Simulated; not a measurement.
# S4SnSb, Hartree-Fock: a self-consistent calculation at fixed positions

Program: an electronic-structure code (development build), plane waves with its own PAW datasets. The cell is a known structure type with other elements put in, at an estimated volume. It was generated, and needn't be a real material.

## Input

Lengths are in Å, energies in eV and positions fractional. Keys for the starting density, mixing and convergence are left out.

```yaml
crystal:
  lattice:
    - [0.0, 5.776242, 0.0]
    - [5.776242, 0.0, 0.0]
    - [2.888121, 2.888121, -4.652427]
  atoms:
    - { symbol: S, position: [0.3691, 0.4359, 0.7396] }
    - { symbol: S, position: [0.5641, 0.1087, 0.2604] }
    - { symbol: S, position: [0.8913, 0.8245, 0.7396] }
    - { symbol: S, position: [0.1755, 0.6309, 0.2604] }
    - { symbol: Sn, position: [0.0, 0.0, 0.0] }
    - { symbol: Sb, position: [0.25, 0.75, 0.5] }
kpoints:
  mp_grid: { grid: [2, 2, 3], shift: [0, 0, 0] }
magnetization:
  spin_polarized: false
scf:
  occupations: { method: fermi_dirac }
hamiltonian:
  pseudopotentials: { kind: paw }
  xc: hf
basis:
  ecutwfc: 420
```

## Result

The hybrid ran on the mesh above. Its free energy and density were then corrected to a 4×4×4 mesh, by adding the change that a PBE run showed between the two meshes.

- Free energy: -15936.7797 eV per cell, -2656.1299 eV per atom (its zero depends on the PAW datasets)
- Valence electrons: 53
- k-points at the start of the run: 8
- Spin: not polarised

Electrons near each atom are the smooth valence density's integral over a sphere (radii in Å: S 1.32, Sn 1.40, Sb 1.40). The spheres may overlap, only waves up to 11 Å⁻¹ are summed, and the values aren't ionic charges.

| Atom | Electrons |
|---|---|
| S 1 | 5.65 |
| S 2 | 5.65 |
| S 3 | 5.65 |
| S 4 | 5.65 |
| Sn 5 | 12.08 |
| Sb 6 | 14.23 |

Long-wave Fourier components of the smooth valence density, as its integral over the cell times exp(-iG·r), in electrons:

| h k l | d, Å | Re | Im |
|---|---|---|---|
| 0 1 0 | 4.907 | 9.08 | 14.3 |
| 1 0 0 | 4.907 | 9.08 | -14.3 |
| 0 1 1 | 4.907 | 9.08 | -14.3 |
| 1 0 1 | 4.907 | 9.08 | 14.3 |
| 0 0 1 | 4.652 | -2.05 | 0.00 |
| 1 1 1 | 4.084 | -1.15 | 0.00 |
| 1 -1 0 | 4.084 | -1.15 | 0.00 |
| 1 1 0 | 3.069 | 17.2 | 10.5 |
| 1 -1 1 | 3.069 | 17.2 | 10.5 |
| 1 -1 -1 | 3.069 | 17.2 | -10.5 |
| 1 1 2 | 3.069 | 17.2 | -10.5 |
| 0 2 1 | 2.888 | 7.69 | 0.00 |
| 2 0 1 | 2.888 | 7.69 | 0.00 |
| 0 1 2 | 2.733 | 8.34 | 6.76 |

This state isn't known to be the ground state.
